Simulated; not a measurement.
# Si4Dy2Al4, PBE +U: a self-consistent calculation at fixed positions

Program: an electronic-structure code (development build), plane waves with its own PAW datasets. The cell matches entry 1521450 of the Crystallography Open Database, at 0.974 times its volume per atom.

## Input

Lengths are in Å, energies in eV and positions fractional. Keys for the starting density, mixing and convergence are left out.

```yaml
crystal:
  lattice:
    - [4.14786309, 0.0, 0.0]
    - [-2.07393155, 3.59215846, 0.0]
    - [0.0, 0.0, 13.02141584]
  atoms:
    - { symbol: Si, position: [0.3333, 0.6667, 0.12925], spin: 0.0 }
    - { symbol: Si, position: [0.3333, 0.6667, 0.62925], spin: 0.0 }
    - { symbol: Si, position: [0.6667, 0.3333, 0.37075], spin: 0.0 }
    - { symbol: Si, position: [0.6667, 0.3333, 0.87075], spin: 0.0 }
    - { symbol: Dy, position: [0.0, 0.0, 0.0], spin: 5.0 }
    - { symbol: Dy, position: [0.0, 0.0, 0.5], spin: 5.0 }
    - { symbol: Al, position: [0.3333, 0.6667, 0.32295], spin: 0.0 }
    - { symbol: Al, position: [0.3333, 0.6667, 0.82295], spin: 0.0 }
    - { symbol: Al, position: [0.6667, 0.3333, 0.17705], spin: 0.0 }
    - { symbol: Al, position: [0.6667, 0.3333, 0.67705], spin: 0.0 }
kpoints:
  mp_grid: { grid: [5, 5, 2], shift: [0.0, 0.0, 0.0] }
magnetization:
  spin_polarized: true
scf:
  occupations: { method: fermi_dirac, width: 0.0355 }
hamiltonian:
  pseudopotentials: { kind: paw }
  xc: pbe
  hubbard:
    projectors: all-electron-ortho-atomic
    sites: [{ species: Dy, l: f, u_eff: 6.49 }]
basis:
  ecutwfc: 420
```

## Result

- Free energy: -25906.4079 eV per cell, -2590.6408 eV per atom (its zero depends on the PAW datasets)
- Energy extrapolated to zero smearing: -25906.4031 eV per cell
- Valence electrons: 68
- k-points at the start of the run: 26 (the crystal's symmetry wasn't imposed)
- Spin: collinear
- Total spin moment of the cell: about 10.2 μB

Electrons near each atom are the smooth valence density's integral over a sphere (radii in Å: Si 1.40, Dy 1.40, Al 1.40). The spheres may overlap, only waves up to 11 Å⁻¹ are summed, and the values aren't ionic charges. The spin moments are the program's own, from other spheres that don't overlap.

| Atom | Electrons | Spin moment, μB |
|---|---|---|
| Si 1 | 3.59 | -0.01 |
| Si 2 | 3.59 | -0.01 |
| Si 3 | 3.59 | -0.01 |
| Si 4 | 3.59 | -0.01 |
| Dy 5 | 17.78 | 5.06 |
| Dy 6 | 17.78 | 5.06 |
| Al 7 | 2.25 | -0.01 |
| Al 8 | 2.25 | -0.01 |
| Al 9 | 2.25 | -0.01 |
| Al 10 | 2.25 | -0.01 |

Long-wave Fourier components of the smooth valence density, as its integral over the cell times exp(-iG·r), in electrons:

| h k l | d, Å | Re | Im |
|---|---|---|---|
| 0 0 2 | 6.511 | 29.5 | 0.00 |
| 0 1 0 | 3.592 | 22.8 | 0.00 |
| 1 -1 0 | 3.592 | 22.8 | 0.00 |
| 1 0 0 | 3.592 | 22.8 | 0.00 |
| 0 0 4 | 3.255 | 20.1 | 0.00 |
| 0 1 2 | 3.145 | 29.4 | 0.00 |
| 0 1 -2 | 3.145 | 23.9 | 0.00 |
| 1 -1 2 | 3.145 | 29.4 | 0.00 |
| 1 -1 -2 | 3.145 | 23.8 | 0.00 |
| 1 0 2 | 3.145 | 23.9 | 0.00 |
| 1 0 -2 | 3.145 | 29.4 | 0.00 |
| 0 1 4 | 2.412 | 21.6 | 0.00 |
| 0 1 -4 | 2.412 | 21.7 | 0.00 |
| 1 -1 4 | 2.412 | 21.6 | 0.00 |

This state isn't known to be the ground state. An open f shell has many self-consistent states, and a run often ends in a higher one.
